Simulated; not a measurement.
# Mg3Pr3Pt3, PBE: a self-consistent calculation at fixed positions

Program: an electronic-structure code (development build), plane waves with its own PAW datasets. The cell is a known structure type with other elements put in, then strained and with its atoms displaced. It was generated, and needn't be a real material.

## Input

Lengths are in Å, energies in eV and positions fractional. Keys for the starting density, mixing and convergence are left out.

```yaml
crystal:
  lattice:
    - [7.412486, -0.018423, 0.004494]
    - [-3.722198, 6.437594, -0.013074]
    - [0.002491, -0.006929, 4.10395]
  atoms:
    - { symbol: Mg, position: [0.770317, 0.997287, 0.511386] }
    - { symbol: Mg, position: [0.226358, 0.216625, 0.513598] }
    - { symbol: Mg, position: [0.008262, 0.750661, 0.49025] }
    - { symbol: Pr, position: [0.426671, 0.998427, 0.019378] }
    - { symbol: Pr, position: [0.575253, 0.580847, 0.983042] }
    - { symbol: Pr, position: [0.007585, 0.404797, 0.012682] }
    - { symbol: Pt, position: [0.003284, 0.983934, 0.006363] }
    - { symbol: Pt, position: [0.33233, 0.676616, 0.474559] }
    - { symbol: Pt, position: [0.665095, 0.344618, 0.515214] }
kpoints:
  mp_grid: { grid: [3, 3, 5], shift: [0.5, 0.5, 0.0] }
magnetization:
  spin_polarized: false
scf:
  occupations: { method: fermi_dirac }
  lower_state_search: "off"
hamiltonian:
  pseudopotentials: { kind: paw }
  xc: pbe
basis:
  ecutwfc: 420
```

## Result

- Free energy: -64150.3058 eV per cell, -7127.8118 eV per atom (its zero depends on the PAW datasets)
- Energy extrapolated to zero smearing: -64149.6631 eV per cell
- Valence electrons: 123
- k-points at the start of the run: 23
- Spin: not polarised

Electrons near each atom are the smooth valence density's integral over a sphere (radii in Å: Mg 1.40, Pr 1.40, Pt 1.40). The spheres may overlap, only waves up to 11 Å⁻¹ are summed, and the values aren't ionic charges.

| Atom | Electrons |
|---|---|
| Mg 1 | 9.13 |
| Mg 2 | 9.16 |
| Mg 3 | 9.19 |
| Pr 4 | 10.48 |
| Pr 5 | 10.47 |
| Pr 6 | 10.46 |
| Pt 7 | 17.09 |
| Pt 8 | 17.06 |
| Pt 9 | 17.00 |

Long-wave Fourier components of the smooth valence density, as its integral over the cell times exp(-iG·r), in electrons:

| h k l | d, Å | Re | Im |
|---|---|---|---|
| 1 -1 0 | 6.435 | 2.67 | -1.67 |
| 0 1 0 | 6.428 | 3.48 | 2.36 |
| 1 0 0 | 6.408 | 3.23 | -1.30 |
| 0 0 1 | 4.104 | -13.8 | -1.42 |
| 1 -2 0 | 3.718 | 23.2 | 2.64 |
| 2 -1 0 | 3.706 | 23.1 | 0.34 |
| 1 1 0 | 3.702 | 23.9 | -0.79 |
| 1 -1 1 | 3.465 | 12.9 | 4.14 |
| 0 1 -1 | 3.464 | 7.40 | 0.35 |
| 1 0 -1 | 3.457 | 13.0 | 0.73 |
| 1 -1 -1 | 3.456 | 9.67 | -1.33 |
| 1 0 1 | 3.455 | 6.26 | -0.98 |
| 0 1 1 | 3.454 | 13.9 | -0.84 |
| 2 -2 0 | 3.218 | 4.16 | -3.31 |

This state isn't known to be the ground state.
